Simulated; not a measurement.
# Tl2Br2, PBE: a self-consistent calculation at fixed positions

Program: an electronic-structure code (development build), plane waves with its own PAW datasets. The cell is strained, with displaced atoms. It was generated, and needn't be a real material.

## Input

Lengths are in Å, energies in eV and positions fractional. Keys for the starting density, mixing and convergence are left out.

```yaml
crystal:
  lattice:
    - [8.059853, -0.05941, -0.050015]
    - [-0.029705, 4.076891, -0.035594]
    - [-0.025007, -0.035594, 4.00055]
  atoms:
    - { symbol: Tl, position: [0.011955, 0.102505, 0.094562] }
    - { symbol: Tl, position: [0.51699, 0.893025, 0.901153] }
    - { symbol: Br, position: [0.263206, 0.395386, 0.547787] }
    - { symbol: Br, position: [0.755726, 0.579432, 0.471034] }
kpoints:
  mp_grid: { grid: [3, 5, 5], shift: [0.0, 0.5, 0.0] }
magnetization:
  spin_polarized: false
scf:
  occupations: { method: fermi_dirac, width: 0.0133 }
  lower_state_search: "off"
hamiltonian:
  pseudopotentials: { kind: paw }
  xc: pbe
basis:
  ecutwfc: 420
```

## Result

- Free energy: -28457.7491 eV per cell, -7114.4373 eV per atom (its zero depends on the PAW datasets)
- Energy extrapolated to zero smearing: -28457.7491 eV per cell
- Valence electrons: 40
- k-points at the start of the run: 38
- Spin: not polarised

Electrons near each atom are the smooth valence density's integral over a sphere (radii in Å: Tl 1.40, Br 1.40). The spheres may overlap, only waves up to 11 Å⁻¹ are summed, and the values aren't ionic charges.

| Atom | Electrons |
|---|---|
| Tl 1 | 11.15 |
| Tl 2 | 11.16 |
| Br 3 | 6.06 |
| Br 4 | 6.06 |

Long-wave Fourier components of the smooth valence density, as its integral over the cell times exp(-iG·r), in electrons:

| h k l | d, Å | Re | Im |
|---|---|---|---|
| 1 0 0 | 8.059 | -0.27 | 0.39 |
| 0 1 0 | 4.076 | 6.80 | -0.39 |
| 2 0 0 | 4.029 | 8.74 | -2.13 |
| 0 0 1 | 4.000 | 6.11 | 0.69 |
| 1 -1 0 | 3.659 | 5.48 | 9.62 |
| 1 1 0 | 3.616 | -4.83 | -9.82 |
| 1 0 -1 | 3.601 | -0.69 | 9.43 |
| 1 0 1 | 3.565 | 1.27 | -9.18 |
| 2 -1 0 | 2.887 | 14.3 | -2.79 |
| 0 1 -1 | 2.881 | 16.8 | 0.51 |
| 2 0 -1 | 2.857 | 15.5 | -2.32 |
| 2 1 0 | 2.845 | 14.9 | -1.90 |
| 0 1 1 | 2.830 | 8.77 | 0.20 |
| 2 0 1 | 2.821 | 15.5 | -2.65 |

This state isn't known to be the ground state.
